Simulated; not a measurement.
# AsMo3Cl3, PBE: a self-consistent calculation at fixed positions

Program: an electronic-structure code (development build), plane waves with its own PAW datasets. The cell is a known structure type with other elements put in, at an estimated volume. It was generated, and needn't be a real material.

## Input

Lengths are in Å, energies in eV and positions fractional. Keys for the starting density, mixing and convergence are left out.

```yaml
crystal:
  lattice:
    - [5.3942847, 0.0, 0.0]
    - [0.0, 5.3942847, 0.0]
    - [0.0, 0.0, 5.3942847]
  atoms:
    - { symbol: As, position: [0.0, 0.0, 0.0] }
    - { symbol: Mo, position: [0.5, 0.0, 0.0], spin: 2, spin_axis: [1.0, 0.0, 0.0] }
    - { symbol: Mo, position: [0.0, 0.5, 0.0], spin: 2, spin_axis: [-0.5, 0.86602, 0.0] }
    - { symbol: Mo, position: [0.0, 0.0, 0.5], spin: 2, spin_axis: [-0.49999, -0.86603, 0.0] }
    - { symbol: Cl, position: [0.0, 0.5, 0.5] }
    - { symbol: Cl, position: [0.5, 0.0, 0.5] }
    - { symbol: Cl, position: [0.5, 0.5, 0.0] }
kpoints:
  mp_grid: { grid: [4, 4, 4], shift: [0.0, 0.0, 0.0] }
magnetization:
  noncollinear: true
  spin_orbit: false
scf:
  occupations: { method: gaussian, width: 0.214 }
hamiltonian:
  pseudopotentials: { kind: paw }
  xc: pbe
basis:
  ecutwfc: 420
```

## Result

- Free energy: -22959.9271 eV per cell, -3279.9896 eV per atom (its zero depends on the PAW datasets)
- Energy extrapolated to zero smearing: -22959.8893 eV per cell
- Valence electrons: 78
- k-points at the start of the run: 27
- Spin: spinor wavefunctions
- Total spin moment of the cell: about (0.0, 0.0, 0.0) μB

Electrons near each atom are the smooth valence density's integral over a sphere (radii in Å: As 1.40, Mo 1.40, Cl 1.28). The spheres may overlap, only waves up to 11 Å⁻¹ are summed, and the values aren't ionic charges. The spin moments are the program's own, under a smooth weight round each atom that overlaps its neighbours', so an atom can show some of a neighbour's spin and they needn't add up to the total.

| Atom | Electrons | Spin moment (x, y, z), μB |
|---|---|---|
| As 1 | 14.35 | 0.00, 0.00, 0.00 |
| Mo 2 | 12.31 | 2.29, 0.10, 0.00 |
| Mo 3 | 12.31 | -1.22, 1.94, 0.00 |
| Mo 4 | 12.31 | -1.06, -2.03, 0.00 |
| Cl 5 | 6.24 | -0.07, 0.00, 0.00 |
| Cl 6 | 6.24 | 0.04, -0.06, 0.00 |
| Cl 7 | 6.24 | 0.04, 0.07, 0.00 |

Long-wave Fourier components of the smooth valence density, as its integral over the cell times exp(-iG·r), in electrons:

| h k l | d, Å | Re | Im |
|---|---|---|---|
| 0 0 1 | 5.394 | 18.8 | 0.00 |
| 0 1 0 | 5.394 | 18.8 | 0.00 |
| 1 0 0 | 5.394 | 18.8 | 0.00 |
| 0 1 1 | 3.814 | -2.27 | 0.00 |
| 0 1 -1 | 3.814 | -2.27 | 0.00 |
| 1 0 1 | 3.814 | -2.27 | 0.00 |
| 1 0 -1 | 3.814 | -2.27 | 0.00 |
| 1 1 0 | 3.814 | -2.27 | 0.00 |
| 1 -1 0 | 3.814 | -2.27 | 0.00 |
| 1 1 1 | 3.114 | -2.70 | 0.00 |
| 1 1 -1 | 3.114 | -2.70 | 0.00 |
| 1 -1 1 | 3.114 | -2.70 | 0.00 |
| 1 -1 -1 | 3.114 | -2.70 | 0.00 |
| 0 0 2 | 2.697 | 38.8 | 0.00 |

This state isn't known to be the ground state.
